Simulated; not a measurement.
# Cu2ZnSnS4, r2SCAN: a self-consistent calculation at fixed positions

Program: an electronic-structure code (development build), plane waves with its own PAW datasets. The cell matches entry 4328658 of the Crystallography Open Database, at 0.969 times its volume per atom.

## Input

Lengths are in Å, energies in eV and positions fractional. Keys for the starting density, mixing and convergence are left out.

```yaml
crystal:
  lattice:
    - [-2.68831444, 2.68831444, 5.36732847]
    - [2.68831444, -2.68831444, 5.36732847]
    - [2.68831444, 2.68831444, -5.36732847]
  atoms:
    - { symbol: Cu, position: [0.0, 0.0, 0.0] }
    - { symbol: Cu, position: [0.75, 0.25, 0.5] }
    - { symbol: Zn, position: [0.25, 0.75, 0.5] }
    - { symbol: Sn, position: [0.5, 0.5, 0.0] }
    - { symbol: S, position: [0.37161, 0.88441, 0.9996] }
    - { symbol: S, position: [0.11559, 0.11519, 0.4872] }
    - { symbol: S, position: [0.88481, 0.37201, 0.0004] }
    - { symbol: S, position: [0.62799, 0.62839, 0.5128] }
kpoints:
  mp_grid: { grid: [4, 4, 5], shift: [0.0, 0.0, 0.5] }
magnetization:
  spin_polarized: true
scf:
  occupations: { method: methfessel_paxton, width: 0.0787 }
hamiltonian:
  pseudopotentials: { kind: paw }
  xc: r2scan
basis:
  ecutwfc: 500
```

## Result

- Free energy: -26254.5677 eV per cell, -3281.8210 eV per atom (its zero depends on the PAW datasets)
- Energy extrapolated to zero smearing: -26254.5677 eV per cell
- Valence electrons: 88
- k-points at the start of the run: 42
- Spin: collinear, with every site's spin moment under 0.01 μB

Electrons near each atom are the smooth valence density's integral over a sphere (radii in Å: Cu 1.40, Zn 1.40, Sn 1.40, S 1.32). The spheres may overlap, only waves up to 11 Å⁻¹ are summed, and the values aren't ionic charges.

| Atom | Electrons |
|---|---|
| Cu 1 | 18.80 |
| Cu 2 | 18.78 |
| Zn 3 | 11.57 |
| Sn 4 | 12.47 |
| S 5 | 5.52 |
| S 6 | 5.52 |
| S 7 | 5.52 |
| S 8 | 5.52 |

Long-wave Fourier components of the smooth valence density, as its integral over the cell times exp(-iG·r), in electrons:

| h k l | d, Å | Re | Im |
|---|---|---|---|
| 1 1 -1 | 5.367 | 0.12 | 0.00 |
| 0 1 0 | 4.807 | 6.62 | -6.76 |
| 0 1 -1 | 4.807 | 6.62 | 6.76 |
| 1 0 0 | 4.807 | 6.62 | 6.76 |
| 1 0 -1 | 4.807 | 6.62 | -6.76 |
| 0 0 1 | 3.802 | 0.15 | 0.00 |
| 1 -1 0 | 3.802 | 0.15 | 0.00 |
| 0 2 -1 | 3.102 | 46.5 | 11.2 |
| 1 1 0 | 3.102 | 46.5 | -11.2 |
| 1 1 -2 | 3.102 | 46.5 | -11.2 |
| 2 0 -1 | 3.102 | 46.5 | 11.2 |
| 1 2 -2 | 2.979 | 6.29 | -6.21 |
| 1 2 -1 | 2.979 | 6.29 | 6.21 |
| 2 1 -2 | 2.979 | 6.29 | 6.21 |

This state isn't known to be the ground state.
